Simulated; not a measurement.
# B4Pd4Ir4, r2SCAN: a self-consistent calculation at fixed positions

Program: an electronic-structure code (development build), plane waves with its own PAW datasets. The cell is strained, with displaced atoms. It was generated, and needn't be a real material.

## Input

Lengths are in Å, energies in eV and positions fractional. Keys for the starting density, mixing and convergence are left out.

```yaml
crystal:
  lattice:
    - [-0.087141, 4.417942, 3.380994]
    - [0.270725, -4.364166, 3.309755]
    - [5.015696, -0.233566, -3.204921]
  atoms:
    - { symbol: B, position: [0.708793, 0.302986, 0.983402] }
    - { symbol: B, position: [0.384931, 0.747322, 0.04007] }
    - { symbol: B, position: [0.52161, 0.618483, 0.54687] }
    - { symbol: B, position: [0.044653, 0.980841, 0.439361] }
    - { symbol: Pd, position: [0.871394, 0.526963, 0.745516] }
    - { symbol: Pd, position: [0.808792, 0.151524, 0.303542] }
    - { symbol: Pd, position: [0.886816, 0.038881, 0.767608] }
    - { symbol: Pd, position: [0.329545, 0.111531, 0.253641] }
    - { symbol: Ir, position: [0.630809, 0.566648, 0.26847] }
    - { symbol: Ir, position: [0.357781, 0.383625, 0.706382] }
    - { symbol: Ir, position: [0.155468, 0.600862, 0.219992] }
    - { symbol: Ir, position: [0.367748, 0.917456, 0.747241] }
kpoints:
  mp_grid: { grid: [4, 4, 4], shift: [0.5, 0.0, 0.0] }
magnetization:
  spin_polarized: false
scf:
  occupations: { method: fermi_dirac }
  lower_state_search: "off"
hamiltonian:
  pseudopotentials: { kind: paw }
  xc: r2scan
basis:
  ecutwfc: 500
```

## Result

- Free energy: -76365.0660 eV per cell, -6363.7555 eV per atom (its zero depends on the PAW datasets)
- Energy extrapolated to zero smearing: -76364.9796 eV per cell
- Valence electrons: 152
- k-points at the start of the run: 32
- Spin: not polarised

Electrons near each atom are the smooth valence density's integral over a sphere (radii in Å: B 1.15, Pd 1.40, Ir 1.40). The spheres may overlap, only waves up to 11 Å⁻¹ are summed, and the values aren't ionic charges.

| Atom | Electrons |
|---|---|
| B 1 | 3.13 |
| B 2 | 3.12 |
| B 3 | 3.55 |
| B 4 | 3.24 |
| Pd 5 | 17.63 |
| Pd 6 | 17.80 |
| Pd 7 | 17.41 |
| Pd 8 | 17.60 |
| Ir 9 | 16.45 |
| Ir 10 | 16.38 |
| Ir 11 | 16.30 |
| Ir 12 | 16.27 |

Long-wave Fourier components of the smooth valence density, as its integral over the cell times exp(-iG·r), in electrons:

| h k l | d, Å | Re | Im |
|---|---|---|---|
| 0 0 1 | 5.089 | -6.98 | 0.12 |
| 0 1 0 | 4.864 | -1.97 | -9.90 |
| 1 0 -1 | 4.755 | 4.74 | -9.82 |
| 1 0 0 | 4.735 | -1.63 | -0.10 |
| 0 1 -1 | 4.507 | 3.91 | 1.67 |
| 1 -1 0 | 4.380 | -4.05 | -4.12 |
| 1 -1 -1 | 3.462 | -6.48 | -5.39 |
| 1 1 -1 | 3.341 | -3.02 | 6.62 |
| 1 -1 1 | 3.193 | -8.27 | 3.10 |
| 0 1 1 | 2.981 | -4.20 | 6.37 |
| 1 0 -2 | 2.874 | 13.9 | -4.83 |
| 1 1 0 | 2.868 | 6.44 | -4.34 |
| 1 0 1 | 2.861 | -0.76 | 3.92 |
| 0 1 -2 | 2.738 | -6.03 | -5.07 |

This state isn't known to be the ground state.
